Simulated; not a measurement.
# O7Be4Te, PBE: a self-consistent calculation at fixed positions

Program: an electronic-structure code (development build), plane waves with its own PAW datasets. The cell matches entry 2106455 of the Crystallography Open Database, at 0.985 times its volume per atom.

## Input

Lengths are in Å, energies in eV and positions fractional. Keys for the starting density, mixing and convergence are left out.

```yaml
crystal:
  lattice:
    - [0.0, 3.769567, 3.769567]
    - [3.769567, 0.0, 3.769567]
    - [3.769567, 3.769567, 0.0]
  atoms:
    - { symbol: O, position: [0.75, 0.75, 0.75] }
    - { symbol: O, position: [0.7468, 0.2532, 0.2532] }
    - { symbol: O, position: [0.7468, 0.2532, 0.7468] }
    - { symbol: O, position: [0.2532, 0.7468, 0.7468] }
    - { symbol: O, position: [0.2532, 0.7468, 0.2532] }
    - { symbol: O, position: [0.7468, 0.7468, 0.2532] }
    - { symbol: O, position: [0.2532, 0.2532, 0.7468] }
    - { symbol: Be, position: [0.627, 0.627, 0.627] }
    - { symbol: Be, position: [0.119, 0.627, 0.627] }
    - { symbol: Be, position: [0.627, 0.627, 0.119] }
    - { symbol: Be, position: [0.627, 0.119, 0.627] }
    - { symbol: Te, position: [0.0, 0.0, 0.0] }
kpoints:
  mp_grid: { grid: [4, 4, 4], shift: [0.0, 0.0, 0.0] }
magnetization:
  spin_polarized: false
scf:
  occupations: { method: fermi_dirac }
  lower_state_search: "off"
hamiltonian:
  pseudopotentials: { kind: paw }
  xc: pbe
basis:
  ecutwfc: 420
```

## Result

- Free energy: -11331.2579 eV per cell, -944.2715 eV per atom (its zero depends on the PAW datasets)
- Energy extrapolated to zero smearing: -11331.2579 eV per cell
- Valence electrons: 66
- k-points at the start of the run: 8
- Spin: not polarised

Electrons near each atom are the smooth valence density's integral over a sphere (radii in Å: O 0.95, Be 1.31, Te 1.40). The spheres may overlap, only waves up to 11 Å⁻¹ are summed, and the values aren't ionic charges.

| Atom | Electrons |
|---|---|
| O 1 | 5.99 |
| O 2 | 5.90 |
| O 3 | 5.90 |
| O 4 | 5.90 |
| O 5 | 5.90 |
| O 6 | 5.90 |
| O 7 | 5.90 |
| Be 8 | 4.69 |
| Be 9 | 4.69 |
| Be 10 | 4.69 |
| Be 11 | 4.69 |
| Te 12 | 15.45 |

Long-wave Fourier components of the smooth valence density, as the integral over the cell of the density times exp(-iG·r), in electrons:

| h k l | d, Å | Re | Im |
|---|---|---|---|
| 0 0 1 | 4.353 | 9.66 | 6.70 |
| 0 1 0 | 4.353 | 9.66 | 6.70 |
| 1 0 0 | 4.353 | 9.66 | 6.70 |
| 1 1 1 | 4.353 | 9.66 | -6.70 |
| 0 1 1 | 3.770 | 15.6 | 0.00 |
| 1 0 1 | 3.770 | 15.6 | 0.00 |
| 1 1 0 | 3.770 | 15.6 | 0.00 |
| 0 1 -1 | 2.666 | 4.02 | 0.00 |
| 1 0 -1 | 2.666 | 4.02 | 0.00 |
| 1 1 2 | 2.666 | 4.02 | 0.00 |
| 1 2 1 | 2.666 | 4.02 | 0.00 |
| 1 -1 0 | 2.666 | 4.02 | 0.00 |
| 2 1 1 | 2.666 | 4.02 | 0.00 |
| 0 1 2 | 2.273 | 7.58 | -3.40 |

This state isn't known to be the ground state.
